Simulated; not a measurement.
# Mn2O4H2, r2SCAN with spin-orbit coupling: a self-consistent calculation at fixed positions

Program: an electronic-structure code (development build), plane waves with its own PAW datasets. The cell is a known structure type with other elements put in, at an estimated volume. It was generated, and needn't be a real material.

## Input

Lengths are in Å, energies in eV and positions fractional. Keys for the starting density, mixing and convergence are left out.

```yaml
crystal:
  lattice:
    - [1.481726, 2.566426, 0.0]
    - [4.445178, -2.566426, 0.0]
    - [-1.481726, 0.855472, 4.556222]
  atoms:
    - { symbol: Mn, position: [0.0, 0.0, 0.0], spin: 4.5, spin_axis: [-0.30445, 0.17577, 0.93617] }
    - { symbol: Mn, position: [0.5, 0.5, 0.0], spin: 4.5, spin_axis: [-0.30445, 0.17577, 0.93617] }
    - { symbol: O, position: [0.0, 0.4051, 0.2153] }
    - { symbol: O, position: [0.5, 0.9051, 0.2153] }
    - { symbol: O, position: [0.0, 0.5949, 0.7847] }
    - { symbol: O, position: [0.5, 0.0949, 0.7847] }
    - { symbol: H, position: [0.0, 0.5, 0.5] }
    - { symbol: H, position: [0.5, 0.0, 0.5] }
kpoints:
  mp_grid: { grid: [6, 4, 4], shift: [0.5, 0.0, 0.5] }
magnetization:
  noncollinear: true
  spin_orbit: true
scf:
  occupations: { method: cold, width: 0.1319 }
hamiltonian:
  pseudopotentials: { kind: paw_fr }
  xc: r2scan
basis:
  ecutwfc: 500
```

## Result

- Free energy: -10113.7126 eV per cell, -1264.2141 eV per atom (its zero depends on the PAW datasets)
- Energy extrapolated to zero smearing: -10113.7098 eV per cell
- Valence electrons: 56
- k-points at the start of the run: 48
- Spin: spinor wavefunctions
- Total spin moment of the cell: about (-2.4, 1.4, 7.5) μB

Electrons near each atom are the smooth valence density's integral over a sphere (radii in Å: Mn 1.40, O 0.95, H 0.66). The spheres may overlap, only waves up to 11 Å⁻¹ are summed, and the values aren't ionic charges. The spin moments are the program's own, under a smooth weight round each atom that overlaps its neighbours', so an atom can show some of a neighbour's spin and they needn't add up to the total.

| Atom | Electrons | Spin moment (x, y, z), μB |
|---|---|---|
| Mn 1 | 15.22 | -1.09, 0.63, 3.36 |
| Mn 2 | 15.22 | -1.09, 0.63, 3.36 |
| O 3 | 5.81 | -0.16, 0.09, 0.48 |
| O 4 | 5.81 | -0.16, 0.09, 0.48 |
| O 5 | 5.81 | -0.16, 0.09, 0.48 |
| O 6 | 5.81 | -0.16, 0.09, 0.48 |
| H 7 | 0.66 | -0.02, 0.01, 0.06 |
| H 8 | 0.66 | -0.02, 0.01, 0.06 |

Long-wave Fourier components of the smooth valence density, as the integral over the cell of the density times exp(-iG·r), in electrons:

| h k l | d, Å | Re | Im |
|---|---|---|---|
| 0 0 1 | 4.556 | 27.9 | 0.00 |
| 1 -1 0 | 2.522 | 4.42 | 0.00 |
| 0 2 -1 | 2.522 | 4.42 | 0.00 |
| 1 1 0 | 2.522 | 4.42 | 0.00 |
| 0 2 0 | 2.403 | 24.0 | 0.00 |
| 1 1 -1 | 2.403 | 24.0 | 0.00 |
| 1 -1 1 | 2.403 | 24.0 | 0.00 |
| 0 0 2 | 2.278 | 4.73 | 0.00 |
| 1 -1 -1 | 2.052 | 6.88 | 0.00 |
| 0 2 -2 | 2.052 | 6.88 | 0.00 |
| 1 1 1 | 2.052 | 6.88 | 0.00 |
| 0 2 1 | 1.871 | 24.5 | 0.00 |
| 1 1 -2 | 1.871 | 24.5 | 0.00 |
| 1 -1 2 | 1.871 | 24.5 | 0.00 |

This state isn't known to be the ground state.
